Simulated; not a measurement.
# ZnBiO2, PBE0: a self-consistent calculation at fixed positions

Program: an electronic-structure code (development build), plane waves with its own PAW datasets. The cell is a known structure type with other elements put in, then strained and with its atoms displaced. It was generated, and needn't be a real material.

## Input

Lengths are in Å, energies in eV and positions fractional. Keys for the starting density, mixing and convergence are left out.

```yaml
crystal:
  lattice:
    - [2.882773, 1.754778, -0.002255]
    - [2.84177, -1.684306, -0.009822]
    - [0.136627, -0.011343, -5.774183]
  atoms:
    - { symbol: Zn, position: [0.042712, 0.041233, 0.991039] }
    - { symbol: Bi, position: [0.436566, 0.506811, 0.506625] }
    - { symbol: O, position: [0.299045, 0.408602, 0.207723] }
    - { symbol: O, position: [0.683028, 0.681641, 0.756326] }
kpoints:
  mp_grid: { grid: [4, 4, 2], shift: [0, 0, 0] }
magnetization:
  spin_polarized: false
scf:
  occupations: { method: cold, width: 0.0133 }
hamiltonian:
  pseudopotentials: { kind: paw }
  xc: pbe0
basis:
  ecutwfc: 420
```

## Result

The hybrid ran on the mesh above. Its free energy and density were then corrected to a 6×6×3 mesh, by adding the change that a PBE run showed between the two meshes.

- Free energy: -16845.5869 eV per cell, -4211.3967 eV per atom (its zero depends on the PAW datasets)
- Valence electrons: 39
- k-points at the start of the run: 20
- Spin: not polarised

Electrons near each atom are the smooth valence density's integral over a sphere (radii in Å: Zn 1.40, Bi 1.40, O 0.95). The spheres may overlap, only waves up to 11 Å⁻¹ are summed, and the values aren't ionic charges.

| Atom | Electrons |
|---|---|
| Zn 1 | 10.89 |
| Bi 2 | 13.38 |
| O 3 | 5.78 |
| O 4 | 5.75 |

Long-wave Fourier components of the smooth valence density, as its integral over the cell times exp(-iG·r), in electrons:

| h k l | d, Å | Re | Im |
|---|---|---|---|
| 0 0 1 | 5.774 | 0.12 | 1.31 |
| 1 0 0 | 2.979 | -2.26 | -5.46 |
| 0 1 0 | 2.916 | -5.12 | -0.21 |
| 0 0 2 | 2.887 | 7.59 | -1.63 |
| 1 1 0 | 2.861 | 10.1 | -0.54 |
| 1 0 1 | 2.658 | 6.02 | -0.62 |
| 1 0 -1 | 2.637 | 20.7 | 0.04 |
| 0 1 1 | 2.621 | 7.38 | -0.92 |
| 1 1 1 | 2.590 | 7.03 | -6.32 |
| 0 1 -1 | 2.585 | 18.7 | -4.38 |
| 1 1 -1 | 2.537 | -6.73 | -4.26 |
| 1 0 2 | 2.083 | 2.52 | -2.40 |
| 0 1 2 | 2.069 | 4.54 | -0.53 |
| 1 0 -2 | 2.063 | 5.83 | -5.39 |

This state isn't known to be the ground state.
